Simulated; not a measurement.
# H8Ge8Ba8Ga8, revPBE: a self-consistent calculation at fixed positions

Program: an electronic-structure code (development build), plane waves with its own PAW datasets. The cell is a crystal's, with a point defect. It was generated, and needn't be a real material.

## Input

Lengths are in Å, energies in eV and positions fractional. Keys for the starting density, mixing and convergence are left out.

```yaml
crystal:
  lattice:
    - [4.125175, 7.209649, 0.011469]
    - [-4.279987, 7.29903, -0.124675]
    - [0.163003, -0.078254, 10.452193]
  atoms:
    - { symbol: H, position: [0.16756, 0.16922, 0.224521] }
    - { symbol: Ge, position: [0.166844, 0.168951, 0.722163] }
    - { symbol: Ge, position: [0.170637, 0.668206, 0.221312] }
    - { symbol: Ge, position: [0.164777, 0.66538, 0.722373] }
    - { symbol: Ge, position: [0.667785, 0.163418, 0.224538] }
    - { symbol: Ge, position: [0.666918, 0.166879, 0.724625] }
    - { symbol: Ge, position: [0.663916, 0.669027, 0.22353] }
    - { symbol: Ge, position: [0.668475, 0.668622, 0.720295] }
    - { symbol: Ba, position: [0.999834, 0.002792, 0.999799] }
    - { symbol: Ba, position: [0.99812, 0.995896, 0.498735] }
    - { symbol: Ba, position: [0.000766, 0.499675, 0.000526] }
    - { symbol: Ba, position: [0.996317, 0.50337, 0.503007] }
    - { symbol: Ba, position: [0.502767, 0.00013, 0.002055] }
    - { symbol: Ba, position: [0.501949, 0.995649, 0.501468] }
    - { symbol: Ba, position: [0.499828, 0.500522, 0.001351] }
    - { symbol: Ba, position: [0.501597, 0.496507, 0.497701] }
    - { symbol: Ga, position: [0.336395, 0.333655, 0.272471] }
    - { symbol: Ga, position: [0.333436, 0.332507, 0.773226] }
    - { symbol: Ga, position: [0.332429, 0.83383, 0.269951] }
    - { symbol: Ga, position: [0.332925, 0.836976, 0.769794] }
    - { symbol: Ga, position: [0.836717, 0.333282, 0.272083] }
    - { symbol: Ga, position: [0.8341, 0.334139, 0.772343] }
    - { symbol: Ga, position: [0.836387, 0.833228, 0.270133] }
    - { symbol: Ga, position: [0.832295, 0.836342, 0.770406] }
    - { symbol: Ge, position: [0.332028, 0.336242, 0.434264] }
    - { symbol: H, position: [0.336519, 0.33028, 0.932987] }
    - { symbol: H, position: [0.334143, 0.82892, 0.436969] }
    - { symbol: H, position: [0.330806, 0.833847, 0.939719] }
    - { symbol: H, position: [0.833503, 0.330591, 0.436406] }
    - { symbol: H, position: [0.830314, 0.338068, 0.935179] }
    - { symbol: H, position: [0.837148, 0.834899, 0.433896] }
    - { symbol: H, position: [0.836961, 0.830645, 0.941503] }
kpoints:
  mp_grid: { grid: [3, 3, 2], shift: [0.0, 0.0, 0.5] }
magnetization:
  spin_polarized: false
scf:
  occupations: { method: fermi_dirac }
  lower_state_search: "off"
hamiltonian:
  pseudopotentials: { kind: paw }
  xc: revpbe
basis:
  ecutwfc: 420
```

## Result

- Free energy: -112467.3928 eV per cell, -3514.6060 eV per atom (its zero depends on the PAW datasets)
- Energy extrapolated to zero smearing: -112467.2896 eV per cell
- Valence electrons: 304
- k-points at the start of the run: 9
- Spin: not polarised

Electrons near each atom are the smooth valence density's integral over a sphere (radii in Å: H 0.66, Ge 1.40, Ba 1.40, Ga 1.40). The spheres may overlap, only waves up to 11 Å⁻¹ are summed, and the values aren't ionic charges.

| Atom | Electrons |
|---|---|
| H 1 | 0.51 |
| Ge 2 | 13.12 |
| Ge 3 | 13.09 |
| Ge 4 | 13.09 |
| Ge 5 | 13.09 |
| Ge 6 | 13.11 |
| Ge 7 | 13.11 |
| Ge 8 | 13.09 |
| Ba 9 | 7.43 |
| Ba 10 | 7.43 |
| Ba 11 | 7.42 |
| Ba 12 | 7.56 |
| Ba 13 | 7.41 |
| Ba 14 | 7.53 |
| Ba 15 | 7.42 |
| Ba 16 | 7.59 |
| Ga 17 | 13.70 |
| Ga 18 | 12.31 |
| Ga 19 | 12.16 |
| Ga 20 | 12.24 |
| Ga 21 | 12.11 |
| Ga 22 | 12.29 |
| Ga 23 | 12.29 |
| Ga 24 | 12.27 |
| Ge 25 | 14.89 |
| H 26 | 0.71 |
| H 27 | 0.69 |
| H 28 | 0.69 |
| H 29 | 0.70 |
| H 30 | 0.70 |
| H 31 | 0.70 |
| H 32 | 0.69 |

Long-wave Fourier components of the smooth valence density, as the integral over the cell of the density times exp(-iG·r), in electrons:

| h k l | d, Å | Re | Im |
|---|---|---|---|
| 0 0 1 | 10.447 | -13.8 | 7.10 |
| 0 1 0 | 7.336 | -11.6 | 0.40 |
| 1 1 0 | 7.253 | -0.27 | 21.6 |
| 1 0 0 | 7.204 | -11.9 | 0.21 |
| 0 1 -1 | 6.105 | -1.91 | 2.37 |
| 1 1 -1 | 5.999 | -7.23 | -2.62 |
| 1 0 1 | 5.986 | 9.71 | 19.2 |
| 1 1 1 | 5.917 | 20.2 | -12.5 |
| 0 1 1 | 5.907 | 11.3 | 18.3 |
| 1 0 -1 | 5.877 | -1.08 | 1.79 |
| 0 0 2 | 5.224 | -102 | 7.87 |
| 0 1 -2 | 4.327 | -11.8 | -12.1 |
| 1 0 2 | 4.269 | 10.8 | -16.7 |
| 1 1 -2 | 4.269 | -3.84 | 2.36 |

This state isn't known to be the ground state.
